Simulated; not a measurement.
# Pb2Cs2Br6, PBE: a self-consistent calculation at fixed positions

Program: an electronic-structure code (development build), plane waves with its own PAW datasets. The cell is strained, with displaced atoms. It was generated, and needn't be a real material.

## Input

Lengths are in Å, energies in eV and positions fractional. Keys for the starting density, mixing and convergence are left out.

```yaml
crystal:
  lattice:
    - [5.581658, 0.017856, -5.579779]
    - [0.004692, 5.585264, -0.013164]
    - [5.575936, -0.008472, 5.574057]
  atoms:
    - { symbol: Pb, position: [0.006706, 0.470643, 0.500811] }
    - { symbol: Pb, position: [0.498719, 0.497849, 0.983868] }
    - { symbol: Cs, position: [0.990514, 0.033397, 0.99404] }
    - { symbol: Cs, position: [0.511081, 0.965036, 0.486504] }
    - { symbol: Br, position: [0.253112, 0.512144, 0.72926] }
    - { symbol: Br, position: [0.728877, 0.488922, 0.236398] }
    - { symbol: Br, position: [0.996482, 0.014268, 0.489645] }
    - { symbol: Br, position: [0.518012, 0.004693, 0.004677] }
    - { symbol: Br, position: [0.266785, 0.459758, 0.24563] }
    - { symbol: Br, position: [0.765955, 0.510831, 0.752665] }
kpoints:
  mp_grid: { grid: [3, 3, 3], shift: [0.5, 0.5, 0.5] }
magnetization:
  spin_polarized: false
scf:
  occupations: { method: fermi_dirac }
  lower_state_search: "off"
hamiltonian:
  pseudopotentials: { kind: paw }
  xc: pbe
basis:
  ecutwfc: 420
```

## Result

- Free energy: -51864.5495 eV per cell, -5186.4549 eV per atom (its zero depends on the PAW datasets)
- Energy extrapolated to zero smearing: -51864.5494 eV per cell
- Valence electrons: 88
- k-points at the start of the run: 14
- Spin: not polarised

Electrons near each atom are the smooth valence density's integral over a sphere (radii in Å: Pb 1.40, Cs 1.40, Br 1.40). The spheres may overlap, only waves up to 11 Å⁻¹ are summed, and the values aren't ionic charges.

| Atom | Electrons |
|---|---|
| Pb 1 | 12.07 |
| Pb 2 | 12.05 |
| Cs 3 | 6.68 |
| Cs 4 | 6.68 |
| Br 5 | 6.18 |
| Br 6 | 6.15 |
| Br 7 | 6.19 |
| Br 8 | 6.15 |
| Br 9 | 6.14 |
| Br 10 | 6.16 |

Long-wave Fourier components of the smooth valence density, as its integral over the cell times exp(-iG·r), in electrons:

| h k l | d, Å | Re | Im |
|---|---|---|---|
| 1 0 0 | 7.892 | -0.97 | 1.15 |
| 0 0 1 | 7.884 | -0.03 | 0.30 |
| 0 1 0 | 5.585 | -20.9 | -3.76 |
| 1 0 1 | 5.579 | -21.0 | 3.18 |
| 1 0 -1 | 5.577 | -21.0 | 0.71 |
| 1 1 0 | 4.569 | 0.01 | -2.36 |
| 0 1 -1 | 4.562 | 2.10 | 1.49 |
| 0 1 1 | 4.553 | -2.18 | -2.23 |
| 1 -1 0 | 4.549 | 1.82 | 5.80 |
| 1 1 -1 | 3.956 | 19.1 | 0.76 |
| 1 1 1 | 3.950 | 19.1 | 2.34 |
| 2 0 0 | 3.946 | 19.4 | -0.68 |
| 1 -1 1 | 3.944 | 18.7 | -4.03 |
| 0 0 2 | 3.942 | 19.2 | 1.33 |

This state isn't known to be the ground state.
